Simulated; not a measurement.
# CsClO3, r2SCAN: a self-consistent calculation at fixed positions

Program: an electronic-structure code (development build), plane waves with its own PAW datasets. The cell matches entry 3000228 of the Crystallography Open Database, at 1.033 times its volume per atom.

## Input

Lengths are in Å, energies in eV and positions fractional. Keys for the starting density, mixing and convergence are left out.

```yaml
crystal:
  lattice:
    - [3.246563, 1.874405, 2.780936]
    - [-3.246563, 1.874405, 2.780936]
    - [0.0, -3.74881, 2.780936]
  atoms:
    - { symbol: Cs, position: [0.0, 0.0, 0.0] }
    - { symbol: Cl, position: [0.4652, 0.4652, 0.4652] }
    - { symbol: O, position: [0.5216, 0.1505, 0.5216] }
    - { symbol: O, position: [0.5216, 0.5216, 0.1505] }
    - { symbol: O, position: [0.1505, 0.5216, 0.5216] }
kpoints:
  mp_grid: { grid: [4, 4, 4], shift: [0.0, 0.0, 0.0] }
magnetization:
  spin_polarized: false
scf:
  occupations: { method: fermi_dirac }
  lower_state_search: "off"
hamiltonian:
  pseudopotentials: { kind: paw }
  xc: r2scan
basis:
  ecutwfc: 500
```

## Result

- Free energy: -8471.5149 eV per cell, -1694.3030 eV per atom (its zero depends on the PAW datasets)
- Energy extrapolated to zero smearing: -8471.5149 eV per cell
- Valence electrons: 34
- k-points at the start of the run: 13
- Spin: not polarised

Electrons near each atom are the smooth valence density's integral over a sphere (radii in Å: Cs 1.40, Cl 1.28, O 0.95). The spheres may overlap, only waves up to 11 Å⁻¹ are summed, and the values aren't ionic charges.

| Atom | Electrons |
|---|---|
| Cs 1 | 6.68 |
| Cl 2 | 8.88 |
| O 3 | 5.88 |
| O 4 | 5.88 |
| O 5 | 5.88 |

Long-wave Fourier components of the smooth valence density, as its integral over the cell times exp(-iG·r), in electrons:

| h k l | d, Å | Re | Im |
|---|---|---|---|
| 0 1 0 | 4.663 | -6.77 | -3.91 |
| 1 0 0 | 4.663 | -6.77 | -3.91 |
| 0 0 1 | 4.663 | -6.77 | -3.91 |
| 0 1 1 | 3.350 | 7.04 | 8.53 |
| 1 1 0 | 3.350 | 7.04 | 8.53 |
| 1 0 1 | 3.350 | 7.04 | 8.53 |
| 1 0 -1 | 3.247 | 5.10 | 0.00 |
| 1 -1 0 | 3.247 | 5.10 | 0.00 |
| 0 1 -1 | 3.247 | 5.10 | 0.00 |
| 1 1 1 | 2.781 | 4.65 | -13.4 |
| 1 1 -1 | 2.664 | 7.71 | -4.58 |
| 1 -1 1 | 2.664 | 7.71 | -4.58 |
| 1 -1 -1 | 2.664 | 7.71 | 4.58 |
| 0 2 0 | 2.332 | 9.04 | -4.75 |

This state isn't known to be the ground state.
